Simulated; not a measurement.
# Zn2Sb2Pt, PBEsol: a self-consistent calculation at fixed positions

Program: an electronic-structure code (development build), plane waves with its own PAW datasets. The cell is a crystal's, with a point defect. It was generated, and needn't be a real material.

## Input

Lengths are in Å, energies in eV and positions fractional. Keys for the starting density, mixing and convergence are left out.

```yaml
crystal:
  lattice:
    - [4.324503, 0.000818, 7.6e-05]
    - [-2.161543, 3.697185, 0.009584]
    - [0.000128, 0.018713, 7.189772]
  atoms:
    - { symbol: Zn, position: [0.330462, 0.67974, 0.258326] }
    - { symbol: Sb, position: [0.668071, 0.337223, 0.735963] }
    - { symbol: Pt, position: [0.000135, 0.001257, 0.004119] }
    - { symbol: Sb, position: [0.326729, 0.656075, 0.628007] }
    - { symbol: Zn, position: [0.652193, 0.323712, 0.366177] }
kpoints:
  mp_grid: { grid: [5, 5, 3], shift: [0.0, 0.0, 0.5] }
magnetization:
  spin_polarized: false
scf:
  occupations: { method: cold, width: 0.0335 }
  lower_state_search: "off"
hamiltonian:
  pseudopotentials: { kind: paw }
  xc: pbesol
basis:
  ecutwfc: 420
```

## Result

- Free energy: -31757.5880 eV per cell, -6351.5176 eV per atom (its zero depends on the PAW datasets)
- Energy extrapolated to zero smearing: -31757.5879 eV per cell
- Valence electrons: 72
- k-points at the start of the run: 38
- Spin: not polarised

Electrons near each atom are the smooth valence density's integral over a sphere (radii in Å: Zn 1.40, Sb 1.40, Pt 1.40). The spheres may overlap, only waves up to 11 Å⁻¹ are summed, and the values aren't ionic charges.

| Atom | Electrons |
|---|---|
| Zn 1 | 11.15 |
| Sb 2 | 13.34 |
| Pt 3 | 16.64 |
| Sb 4 | 13.39 |
| Zn 5 | 11.21 |

Long-wave Fourier components of the smooth valence density, as its integral over the cell times exp(-iG·r), in electrons:

| h k l | d, Å | Re | Im |
|---|---|---|---|
| 0 0 1 | 7.190 | -1.97 | 3.11 |
| 1 0 0 | 3.734 | -6.94 | -0.70 |
| 1 -1 0 | 3.732 | -6.99 | -0.52 |
| 0 1 0 | 3.698 | -6.40 | -0.26 |
| 0 0 2 | 3.595 | -7.86 | -2.33 |
| 1 0 1 | 3.317 | 14.5 | 0.62 |
| 1 -1 -1 | 3.316 | 14.9 | -0.24 |
| 1 0 -1 | 3.310 | 23.5 | 0.85 |
| 1 -1 1 | 3.309 | 22.1 | -0.16 |
| 0 1 1 | 3.295 | 23.2 | -2.41 |
| 0 1 -1 | 3.281 | 14.2 | 2.35 |
| 1 0 2 | 2.593 | 6.17 | -1.35 |
| 1 -1 -2 | 2.593 | 6.32 | 1.16 |
| 1 0 -2 | 2.586 | 28.4 | 0.57 |

This state isn't known to be the ground state.
